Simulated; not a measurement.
# Pd2Se2Tl, a composed functional: a self-consistent calculation at fixed positions

Program: an electronic-structure code (development build), plane waves with its own PAW datasets. The cell is a known structure type with other elements put in, at an estimated volume. It was generated, and needn't be a real material.

## Input

Lengths are in Å, energies in eV and positions fractional. Keys for the starting density, mixing and convergence are left out.

```yaml
crystal:
  lattice:
    - [0.0, 4.0647251, 0.0]
    - [4.0647251, 0.0, 0.0]
    - [2.03236255, 2.03236255, -6.8442173]
  atoms:
    - { symbol: Pd, position: [0.75, 0.25, 0.5], spin: 1.0 }
    - { symbol: Pd, position: [0.25, 0.75, 0.5], spin: 1.0 }
    - { symbol: Se, position: [0.36, 0.36, 0.28], spin: 0.0 }
    - { symbol: Se, position: [0.64, 0.64, 0.72], spin: 0.0 }
    - { symbol: Tl, position: [0.0, 0.0, 0.0], spin: 0.0 }
kpoints:
  mp_grid: { grid: [3, 3, 2], shift: [0, 0, 0] }
magnetization:
  spin_polarized: true
scf:
  occupations: { method: fermi_dirac, width: 0.0346 }
hamiltonian:
  pseudopotentials: { kind: paw }
  xc:
    exchange: pbe
    correlation: pbe
    exx: { coeff: 0.173, omega: 0.169 }
basis:
  ecutwfc: 420
```

## Result

The hybrid ran on the mesh above. Its free energy and density were then corrected to a 5×5×3 mesh, by adding the change that a PBE run showed between the two meshes.

- Free energy: -36336.8480 eV per cell, -7267.3696 eV per atom (its zero depends on the PAW datasets)
- Valence electrons: 81
- k-points at the start of the run: 8
- Spin: collinear, with every site's spin moment under 0.01 μB

Electrons near each atom are the smooth valence density's integral over a sphere (radii in Å: Pd 1.40, Se 1.40, Tl 1.40). The spheres may overlap, only waves up to 11 Å⁻¹ are summed, and the values aren't ionic charges.

| Atom | Electrons |
|---|---|
| Pd 1 | 17.41 |
| Pd 2 | 17.41 |
| Se 3 | 15.04 |
| Se 4 | 15.04 |
| Tl 5 | 11.12 |

Long-wave Fourier components of the smooth valence density, as the integral over the cell of the density times exp(-iG·r), in electrons:

| h k l | d, Å | Re | Im |
|---|---|---|---|
| 0 0 1 | 6.844 | -27.1 | 0.00 |
| 0 1 0 | 3.897 | -7.26 | 0.00 |
| 0 1 1 | 3.897 | -7.27 | 0.00 |
| 1 0 0 | 3.897 | -7.26 | 0.00 |
| 1 0 1 | 3.897 | -7.27 | 0.00 |
| 0 0 2 | 3.422 | 11.6 | 0.00 |
| 0 1 2 | 3.035 | 26.0 | 0.00 |
| 0 1 -1 | 3.035 | 26.0 | 0.00 |
| 1 0 2 | 3.035 | 26.0 | 0.00 |
| 1 0 -1 | 3.035 | 26.0 | 0.00 |
| 1 1 1 | 2.874 | 5.12 | 0.00 |
| 1 -1 0 | 2.874 | 5.14 | 0.00 |
| 1 1 0 | 2.650 | 23.2 | 0.00 |
| 1 1 2 | 2.650 | 23.2 | 0.00 |

This state isn't known to be the ground state.
